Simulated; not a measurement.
# Ca, PBE: a self-consistent calculation at fixed positions

Program: an electronic-structure code (development build), plane waves with its own PAW datasets. The system is an isolated atom, molecule or cluster in a periodic box.

## Input

Lengths are in Å, energies in eV and positions fractional. Keys for the starting density, mixing and convergence are left out.

```yaml
crystal:
  lattice:
    - [9.109038, 0.0, 0.0]
    - [0.0, 6.770986, 0.0]
    - [0.0, 0.0, 9.104191]
  atoms:
    - { symbol: Ca, position: [0.560814, 0.773048, 0.801642] }
kpoints:
  mp_grid: { grid: [1, 1, 1], shift: [0.0, 0.0, 0.0] }
magnetization:
  spin_polarized: false
scf:
  occupations: { method: fermi_dirac }
  lower_state_search: "off"
hamiltonian:
  pseudopotentials: { kind: paw }
  xc: pbe
basis:
  ecutwfc: 420
```

## Result

- Free energy: -1815.2903 eV per cell, -1815.2903 eV per atom (its zero depends on the PAW datasets)
- Energy extrapolated to zero smearing: -1815.2898 eV per cell
- Valence electrons: 10
- k-points at the start of the run: 1
- Spin: not polarised

Electrons near each atom are the smooth valence density's integral over a sphere (radii in Å: Ca 1.40). The spheres may overlap, only waves up to 11 Å⁻¹ are summed, and the values aren't ionic charges.

| Atom | Electrons |
|---|---|
| Ca 1 | 8.18 |

Long-wave Fourier components of the smooth valence density, as its integral over the cell times exp(-iG·r), in electrons:

| h k l | d, Å | Re | Im |
|---|---|---|---|
| 1 0 0 | 9.109 | -8.35 | 3.35 |
| 0 0 1 | 9.104 | 2.87 | 8.53 |
| 0 1 0 | 6.771 | 1.19 | 8.13 |
| 1 0 1 | 6.439 | -5.35 | -6.27 |
| 1 0 -1 | 6.439 | 0.47 | 8.23 |
| 1 1 0 | 5.434 | -3.85 | -6.61 |
| 1 -1 0 | 5.434 | 1.80 | 7.44 |
| 0 1 1 | 5.433 | -6.82 | 3.46 |
| 0 1 -1 | 5.433 | 7.53 | 1.37 |
| 1 1 1 | 4.666 | 4.74 | -5.41 |
| 1 1 -1 | 4.666 | -7.04 | 1.44 |
| 1 -1 1 | 4.666 | -6.08 | 3.83 |
| 1 -1 -1 | 4.666 | 7.16 | 0.63 |
| 2 0 0 | 4.554 | 5.19 | -4.98 |

This state isn't known to be the ground state.
